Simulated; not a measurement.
# BaVO3, B3LYP: a self-consistent calculation at fixed positions

Program: an electronic-structure code (development build), plane waves with its own PAW datasets. The cell is a known structure type with other elements put in, at an estimated volume. It was generated, and needn't be a real material.

## Input

Lengths are in Å, energies in eV and positions fractional. Keys for the starting density, mixing and convergence are left out.

```yaml
crystal:
  lattice:
    - [3.942669, 0.0, 0.0]
    - [0.0, 3.942669, 0.0]
    - [0.0, 0.0, 3.942669]
  atoms:
    - { symbol: Ba, position: [0.5, 0.5, 0.5] }
    - { symbol: V, position: [0.0, 0.0, 0.0], spin: 2.0 }
    - { symbol: O, position: [0.0, 0.0, 0.5] }
    - { symbol: O, position: [0.5, 0.0, 0.0] }
    - { symbol: O, position: [0.0, 0.5, 0.0] }
kpoints:
  mp_grid: { grid: [5, 5, 5], shift: [0, 0, 0] }
magnetization:
  spin_polarized: true
scf:
  occupations: { method: fermi_dirac }
hamiltonian:
  pseudopotentials: { kind: paw }
  xc: b3lyp
basis:
  ecutwfc: 420
```

## Result

- Free energy: -10597.3273 eV per cell, -2119.4655 eV per atom (its zero depends on the PAW datasets)
- Energy extrapolated to zero smearing: -10597.3261 eV per cell
- Valence electrons: 41
- k-points at the start of the run: 10
- Spin: collinear
- Total spin moment of the cell: about 1.0 μB

Electrons near each atom are the smooth valence density's integral over a sphere (radii in Å: Ba 1.40, V 1.40, O 0.95). The spheres may overlap, only waves up to 11 Å⁻¹ are summed, and the values aren't ionic charges. The spin moments are the program's own, from other spheres that don't overlap.

| Atom | Electrons | Spin moment, μB |
|---|---|---|
| Ba 1 | 7.46 | 0.00 |
| V 2 | 12.93 | 0.82 |
| O 3 | 5.76 | 0.00 |
| O 4 | 5.76 | 0.00 |
| O 5 | 5.76 | 0.00 |

Long-wave Fourier components of the smooth valence density, as its integral over the cell times exp(-iG·r), in electrons:

| h k l | d, Å | Re | Im |
|---|---|---|---|
| 0 0 1 | 3.943 | 9.52 | 0.00 |
| 0 1 0 | 3.943 | 9.52 | 0.00 |
| 1 0 0 | 3.943 | 9.52 | 0.00 |
| 0 1 1 | 2.788 | 6.39 | 0.00 |
| 0 1 -1 | 2.788 | 6.29 | 0.00 |
| 1 0 1 | 2.788 | 6.29 | 0.00 |
| 1 0 -1 | 2.788 | 6.39 | 0.00 |
| 1 1 0 | 2.788 | 6.39 | 0.00 |
| 1 -1 0 | 2.788 | 6.29 | 0.00 |
| 1 1 1 | 2.276 | -6.02 | 0.00 |
| 1 1 -1 | 2.276 | -6.02 | 0.00 |
| 1 -1 1 | 2.276 | -6.12 | 0.00 |
| 1 -1 -1 | 2.276 | -6.02 | 0.00 |
| 0 0 2 | 1.971 | 15.4 | 0.00 |

This state isn't known to be the ground state. A hybrid can settle in a wrong state on a partly filled d or f shell, so these values are doubtful.
